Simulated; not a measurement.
# Si2Sn, r2SCAN: a self-consistent calculation at fixed positions

Program: an electronic-structure code (development build), plane waves with its own PAW datasets. The cell is a known structure type with other elements put in, at an estimated volume. It was generated, and needn't be a real material.

## Input

Lengths are in Å, energies in eV and positions fractional. Keys for the starting density, mixing and convergence are left out.

```yaml
crystal:
  lattice:
    - [1.872848, 3.243863, 0.0]
    - [-1.872848, 3.243863, 0.0]
    - [0.0, 0.0, 4.309167]
  atoms:
    - { symbol: Si, position: [0.3333, 0.3334, 0.5] }
    - { symbol: Si, position: [0.6666, 0.6667, 0.5] }
    - { symbol: Sn, position: [0.0, 0.0, 0.0] }
kpoints:
  mp_grid: { grid: [6, 6, 4], shift: [0.0, 0.0, 0.0] }
magnetization:
  spin_polarized: false
scf:
  occupations: { method: gaussian, width: 0.0173 }
  lower_state_search: "off"
hamiltonian:
  pseudopotentials: { kind: paw }
  xc: r2scan
basis:
  ecutwfc: 500
```

## Result

- Free energy: -7314.3549 eV per cell, -2438.1183 eV per atom (its zero depends on the PAW datasets)
- Energy extrapolated to zero smearing: -7314.3548 eV per cell
- Valence electrons: 22
- k-points at the start of the run: 39
- Spin: not polarised

Electrons near each atom are the smooth valence density's integral over a sphere (radii in Å: Si 1.40, Sn 1.40). The spheres may overlap, only waves up to 11 Å⁻¹ are summed, and the values aren't ionic charges.

| Atom | Electrons |
|---|---|
| Si 1 | 3.98 |
| Si 2 | 3.98 |
| Sn 3 | 12.21 |

Long-wave Fourier components of the smooth valence density, as its integral over the cell times exp(-iG·r), in electrons:

| h k l | d, Å | Re | Im |
|---|---|---|---|
| 0 0 1 | 4.309 | 6.06 | 0.00 |
| 0 1 0 | 3.244 | 7.31 | 0.00 |
| 1 0 0 | 3.244 | 7.31 | 0.00 |
| 1 1 0 | 3.244 | 7.31 | 0.00 |
| 0 1 1 | 2.592 | 7.76 | 0.00 |
| 0 1 -1 | 2.592 | 7.76 | 0.00 |
| 1 0 1 | 2.592 | 7.76 | 0.00 |
| 1 0 -1 | 2.592 | 7.76 | 0.00 |
| 1 1 1 | 2.592 | 7.76 | 0.00 |
| 1 1 -1 | 2.592 | 7.76 | 0.00 |
| 0 0 2 | 2.155 | 6.18 | 0.00 |
| 1 -1 0 | 1.873 | 4.46 | 0.00 |
| 1 2 0 | 1.873 | 4.46 | 0.00 |
| 2 1 0 | 1.873 | 4.46 | 0.00 |

This state isn't known to be the ground state.
